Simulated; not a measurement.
# Ba2H2I2, HSE06: a self-consistent calculation at fixed positions

Program: an electronic-structure code (development build), plane waves with its own PAW datasets. The cell is strained, with displaced atoms. It was generated, and needn't be a real material.

## Input

Lengths are in Å, energies in eV and positions fractional. Keys for the starting density, mixing and convergence are left out.

```yaml
crystal:
  lattice:
    - [4.745992, -0.029355, -0.038802]
    - [-0.029355, 4.766065, -0.05831]
    - [-0.063226, -0.095013, 7.67964]
  atoms:
    - { symbol: Ba, position: [0.996984, 0.498816, 0.179803] }
    - { symbol: Ba, position: [0.506338, 0.997696, 0.809989] }
    - { symbol: H, position: [0.990129, 0.999955, 0.99813] }
    - { symbol: H, position: [0.503874, 0.499207, 0.995611] }
    - { symbol: I, position: [0.001573, 0.497956, 0.681998] }
    - { symbol: I, position: [0.506899, 0.001727, 0.31972] }
kpoints:
  mp_grid: { grid: [2, 2, 1], shift: [0, 0, 0] }
magnetization:
  spin_polarized: false
scf:
  occupations: { method: fermi_dirac }
hamiltonian:
  pseudopotentials: { kind: paw }
  xc: hse06
basis:
  ecutwfc: 420
```

## Result

The hybrid ran on the mesh above. Its free energy and density were then corrected to a 4×4×3 mesh, by adding the change that a PBE run showed between the two meshes.

- Free energy: -26983.6191 eV per cell, -4497.2699 eV per atom (its zero depends on the PAW datasets)
- Valence electrons: 56
- k-points at the start of the run: 4
- Spin: not polarised

Electrons near each atom are the smooth valence density's integral over a sphere (radii in Å: Ba 1.40, H 0.66, I 1.40). The spheres may overlap, only waves up to 11 Å⁻¹ are summed, and the values aren't ionic charges.

| Atom | Electrons |
|---|---|
| Ba 1 | 7.32 |
| Ba 2 | 7.32 |
| H 3 | 0.63 |
| H 4 | 0.62 |
| I 5 | 15.17 |
| I 6 | 15.17 |

Long-wave Fourier components of the smooth valence density, as its integral over the cell times exp(-iG·r), in electrons:

| h k l | d, Å | Re | Im |
|---|---|---|---|
| 0 0 1 | 7.677 | -4.47 | 0.32 |
| 0 1 0 | 4.765 | 0.00 | -0.29 |
| 1 0 0 | 4.745 | 0.01 | 0.91 |
| 0 1 -1 | 4.094 | -0.35 | 13.4 |
| 1 0 -1 | 4.067 | -0.07 | -13.2 |
| 1 0 1 | 4.007 | 0.93 | 13.2 |
| 0 1 1 | 4.004 | -0.51 | -13.1 |
| 0 0 2 | 3.839 | -20.6 | -0.19 |
| 1 -1 0 | 3.384 | -28.8 | 0.82 |
| 1 1 0 | 3.341 | -28.5 | 0.60 |
| 1 -1 1 | 3.103 | 7.46 | -0.27 |
| 1 1 -1 | 3.097 | 7.20 | -0.07 |
| 1 -1 -1 | 3.090 | 7.69 | -0.05 |
| 1 1 1 | 3.031 | 7.85 | -0.31 |

This state isn't known to be the ground state.
